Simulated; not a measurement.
# Zn2Na2Sb2Cu, r2SCAN: a self-consistent calculation at fixed positions

Program: an electronic-structure code (development build), plane waves with its own PAW datasets. The cell is a crystal's, with a point defect. It was generated, and needn't be a real material.

## Input

Lengths are in Å, energies in eV and positions fractional. Keys for the starting density, mixing and convergence are left out.

```yaml
crystal:
  lattice:
    - [4.566521, 0.069539, 0.052794]
    - [0.069539, 4.660006, -0.068832]
    - [0.089061, -0.116115, 8.016107]
  atoms:
    - { symbol: Zn, position: [0.76101, 0.249725, 0.504678] }
    - { symbol: Zn, position: [0.262167, 0.750174, 0.500808] }
    - { symbol: Na, position: [0.257043, 0.258112, 0.152305] }
    - { symbol: Na, position: [0.734906, 0.759932, 0.835488] }
    - { symbol: Sb, position: [0.257061, 0.243579, 0.721087] }
    - { symbol: Sb, position: [0.744892, 0.769489, 0.27367] }
    - { symbol: Cu, position: [0.274073, 0.709602, 0.963061] }
kpoints:
  mp_grid: { grid: [4, 4, 3], shift: [0.0, 0.0, 0.0] }
magnetization:
  spin_polarized: false
scf:
  occupations: { method: methfessel_paxton, width: 0.132 }
  lower_state_search: "off"
hamiltonian:
  pseudopotentials: { kind: paw }
  xc: r2scan
basis:
  ecutwfc: 500
```

## Result

- Free energy: -29257.6832 eV per cell, -4179.6690 eV per atom (its zero depends on the PAW datasets)
- Energy extrapolated to zero smearing: -29257.6828 eV per cell
- Valence electrons: 91
- k-points at the start of the run: 26
- Spin: not polarised

Electrons near each atom are the smooth valence density's integral over a sphere (radii in Å: Zn 1.40, Na 1.40, Sb 1.40, Cu 1.40). The spheres may overlap, only waves up to 11 Å⁻¹ are summed, and the values aren't ionic charges.

| Atom | Electrons |
|---|---|
| Zn 1 | 10.99 |
| Zn 2 | 11.02 |
| Na 3 | 8.25 |
| Na 4 | 8.35 |
| Sb 5 | 13.09 |
| Sb 6 | 13.04 |
| Cu 7 | 18.28 |

Long-wave Fourier components of the smooth valence density, as its integral over the cell times exp(-iG·r), in electrons:

| h k l | d, Å | Re | Im |
|---|---|---|---|
| 0 0 1 | 8.012 | -0.16 | 4.83 |
| 0 1 0 | 4.657 | -2.21 | 16.3 |
| 1 0 0 | 4.564 | -4.58 | -16.7 |
| 0 1 -1 | 4.079 | -10.2 | 16.4 |
| 1 0 1 | 4.006 | 9.99 | -16.8 |
| 0 0 2 | 4.006 | 7.15 | 5.49 |
| 0 1 1 | 3.975 | 1.49 | 14.1 |
| 1 0 -1 | 3.926 | -15.2 | -14.7 |
| 1 1 0 | 3.311 | -0.04 | 1.59 |
| 1 -1 0 | 3.211 | 0.82 | 8.98 |
| 0 1 -2 | 3.083 | 20.1 | 12.5 |
| 1 1 -1 | 3.064 | -8.20 | -0.56 |
| 1 1 1 | 3.055 | -5.87 | 6.19 |
| 1 0 2 | 3.046 | -12.0 | -15.4 |

This state isn't known to be the ground state.
